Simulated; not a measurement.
# NCH5, a composed functional: a self-consistent calculation at fixed positions

Program: an electronic-structure code (development build), plane waves with its own PAW datasets. The system is an isolated atom, molecule or cluster in a periodic box.

## Input

Lengths are in Å, energies in eV and positions fractional. Keys for the starting density, mixing and convergence are left out.

```yaml
crystal:
  lattice:
    - [13.594962, 0.0, 0.0]
    - [0.0, 13.448223, 0.0]
    - [0.0, 0.0, 14.071082]
  atoms:
    - { symbol: "N", position: [0.504342807, 0.434807844, 0.538898236] }
    - { symbol: C, position: [0.47733267, 0.494322181, 0.45639258] }
    - { symbol: H, position: [0.569885328, 0.470895626, 0.562462285] }
    - { symbol: H, position: [0.455386475, 0.448044211, 0.584439019] }
    - { symbol: H, position: [0.547274855, 0.510657715, 0.416607415] }
    - { symbol: H, position: [0.454027935, 0.565192156, 0.475207164] }
    - { symbol: H, position: [0.430114672, 0.461151724, 0.415560981] }
kpoints:
  mp_grid: { grid: [1, 1, 1], shift: [0.0, 0.0, 0.0] }
magnetization:
  spin_polarized: false
scf:
  occupations: { method: fixed }
  lower_state_search: "off"
hamiltonian:
  pseudopotentials: { kind: paw }
  xc:
    exchange: { pbe: { weight: 1.0, kappa: 0.789, mu: 0.1858 } }
    correlation: pbesol
basis:
  ecutwfc: 420
```

## Result

- Free energy: -712.5855 eV per cell, -101.7979 eV per atom (its zero depends on the PAW datasets)
- Valence electrons: 14
- k-points at the start of the run: 1
- Spin: not polarised

Electrons near each atom are the smooth valence density's integral over a sphere (radii in Å: N 1.02, C 1.06, H 0.66). The spheres may overlap, only waves up to 11 Å⁻¹ are summed, and the values aren't ionic charges.

| Atom | Electrons |
|---|---|
| N 1 | 5.50 |
| C 2 | 4.88 |
| H 3 | 0.89 |
| H 4 | 1.13 |
| H 5 | 0.84 |
| H 6 | 0.96 |
| H 7 | 1.05 |

Long-wave Fourier components of the smooth valence density, as its integral over the cell times exp(-iG·r), in electrons:

| h k l | d, Å | Re | Im |
|---|---|---|---|
| 0 0 1 | 14.071 | -13.0 | -0.16 |
| 1 0 0 | 13.595 | -13.4 | -0.67 |
| 0 1 0 | 13.448 | -13.0 | -2.48 |
| 1 0 1 | 9.777 | 12.1 | 0.73 |
| 1 0 -1 | 9.777 | 12.7 | 0.50 |
| 0 1 1 | 9.722 | 12.7 | 2.57 |
| 0 1 -1 | 9.722 | 11.4 | 2.03 |
| 1 1 0 | 9.561 | 12.5 | 3.03 |
| 1 -1 0 | 9.561 | 12.4 | -1.77 |
| 1 1 1 | 7.908 | -11.9 | -2.98 |
| 1 1 -1 | 7.908 | -11.2 | -2.64 |
| 1 -1 1 | 7.908 | -10.5 | 1.38 |
| 1 -1 -1 | 7.908 | -12.4 | 1.91 |
| 0 0 2 | 7.035 | 10.2 | 0.18 |

This state isn't known to be the ground state.
